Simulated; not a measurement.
# SiNH, a composed functional: a self-consistent calculation at fixed positions

Program: an electronic-structure code (development build), plane waves with its own PAW datasets. The system is an isolated atom, molecule or cluster in a periodic box.

## Input

Lengths are in Å, energies in eV and positions fractional. Keys for the starting density, mixing and convergence are left out.

```yaml
crystal:
  lattice:
    - [9.428281, 0.0, 0.0]
    - [0.0, 9.978726, 0.0]
    - [0.0, 0.0, 10.139177]
  atoms:
    - { symbol: Si, position: [0.500338043, 0.504221988, 0.504293855] }
    - { symbol: "N", position: [0.435619442, 0.41158988, 0.594923476] }
    - { symbol: H, position: [0.564380558, 0.58841012, 0.405076524] }
kpoints:
  mp_grid: { grid: [1, 1, 1], shift: [0.0, 0.0, 0.0] }
magnetization:
  spin_polarized: false
scf:
  occupations: { method: fermi_dirac }
  lower_state_search: "off"
hamiltonian:
  pseudopotentials: { kind: paw }
  xc: { exchange: { pbe: 0.54, rpw86: 0.46 }, correlation: lda }
basis:
  ecutwfc: 420
```

## Result

- Free energy: -1061.0061 eV per cell, -353.6687 eV per atom (its zero depends on the PAW datasets)
- Energy extrapolated to zero smearing: -1061.0061 eV per cell
- Valence electrons: 10
- k-points at the start of the run: 1
- Spin: not polarised

Electrons near each atom are the smooth valence density's integral over a sphere (radii in Å: Si 1.40, N 1.02, H 0.66). The spheres may overlap, only waves up to 11 Å⁻¹ are summed, and the values aren't ionic charges.

| Atom | Electrons |
|---|---|
| Si 1 | 4.72 |
| N 2 | 4.88 |
| H 3 | 0.72 |

Long-wave Fourier components of the smooth valence density, as its integral over the cell times exp(-iG·r), in electrons:

| h k l | d, Å | Re | Im |
|---|---|---|---|
| 0 0 1 | 10.139 | -8.27 | 2.57 |
| 0 1 0 | 9.979 | -8.40 | -2.25 |
| 1 0 0 | 9.428 | -8.77 | -1.72 |
| 0 1 1 | 7.112 | 8.76 | -0.32 |
| 0 1 -1 | 7.112 | 5.18 | 3.87 |
| 1 0 1 | 6.904 | 8.59 | -0.88 |
| 1 0 -1 | 6.904 | 5.92 | 3.60 |
| 1 1 0 | 6.853 | 6.13 | 3.36 |
| 1 -1 0 | 6.853 | 8.62 | -0.56 |
| 1 1 1 | 5.678 | -7.79 | -1.28 |
| 1 1 -1 | 5.678 | -2.49 | -4.03 |
| 1 -1 1 | 5.678 | -6.64 | 2.71 |
| 1 -1 -1 | 5.678 | -7.60 | -1.84 |
| 0 0 2 | 5.070 | 4.26 | -3.68 |

This state isn't known to be the ground state.
